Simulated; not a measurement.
# Y4CdAs2, PBE: a self-consistent calculation at fixed positions

Program: an electronic-structure code (development build), plane waves with its own PAW datasets. The cell is a known structure type with other elements put in, at an estimated volume. It was generated, and needn't be a real material.

## Input

Lengths are in Å, energies in eV and positions fractional. Keys for the starting density, mixing and convergence are left out.

```yaml
crystal:
  lattice:
    - [5.43415, 0.0, 0.0]
    - [-2.717075, 4.706113, 0.0]
    - [-2.717075, 1.568704, 8.66289]
  atoms:
    - { symbol: "Y", position: [0.20859, 0.79141, 0.62577] }
    - { symbol: "Y", position: [0.79141, 0.20859, 0.37423] }
    - { symbol: "Y", position: [0.39171, 0.60829, 0.17513] }
    - { symbol: "Y", position: [0.60829, 0.39171, 0.82487] }
    - { symbol: Cd, position: [0.0, 0.0, 0.0] }
    - { symbol: As, position: [0.0892, 0.9108, 0.2676] }
    - { symbol: As, position: [0.9108, 0.0892, 0.7324] }
kpoints:
  mp_grid: { grid: [4, 4, 2], shift: [0.0, 0.0, 0.0] }
magnetization:
  spin_polarized: false
scf:
  occupations: { method: fermi_dirac }
  lower_state_search: "off"
hamiltonian:
  pseudopotentials: { kind: paw }
  xc: pbe
basis:
  ecutwfc: 420
```

## Result

- Free energy: -33362.6520 eV per cell, -4766.0931 eV per atom (its zero depends on the PAW datasets)
- Energy extrapolated to zero smearing: -33362.5079 eV per cell
- Valence electrons: 94
- k-points at the start of the run: 14
- Spin: not polarised

Electrons near each atom are the smooth valence density's integral over a sphere (radii in Å: Y 1.40, Cd 1.40, As 1.40). The spheres may overlap, only waves up to 11 Å⁻¹ are summed, and the values aren't ionic charges.

| Atom | Electrons |
|---|---|
| Y 1 | 8.76 |
| Y 2 | 8.76 |
| Y 3 | 8.74 |
| Y 4 | 8.74 |
| Cd 5 | 19.06 |
| As 6 | 14.15 |
| As 7 | 14.15 |

Long-wave Fourier components of the smooth valence density, as its integral over the cell times exp(-iG·r), in electrons:

| h k l | d, Å | Re | Im |
|---|---|---|---|
| 0 0 1 | 8.663 | 10.9 | 0.00 |
| 0 1 0 | 4.631 | 29.8 | 0.00 |
| 1 0 0 | 4.631 | 29.8 | 0.00 |
| 1 -1 -1 | 4.631 | 29.8 | 0.00 |
| 0 1 1 | 4.425 | 17.4 | 0.00 |
| 1 0 -1 | 4.425 | 17.4 | 0.00 |
| 1 -1 0 | 4.425 | 17.4 | 0.00 |
| 0 0 2 | 4.331 | -16.0 | 0.00 |
| 0 1 -1 | 3.811 | -4.24 | 0.00 |
| 1 0 1 | 3.811 | -4.24 | 0.00 |
| 1 -1 -2 | 3.811 | -4.24 | 0.00 |
| 0 1 2 | 3.489 | 17.1 | 0.00 |
| 1 0 -2 | 3.489 | 17.1 | 0.00 |
| 1 -1 1 | 3.489 | 17.1 | 0.00 |

This state isn't known to be the ground state.
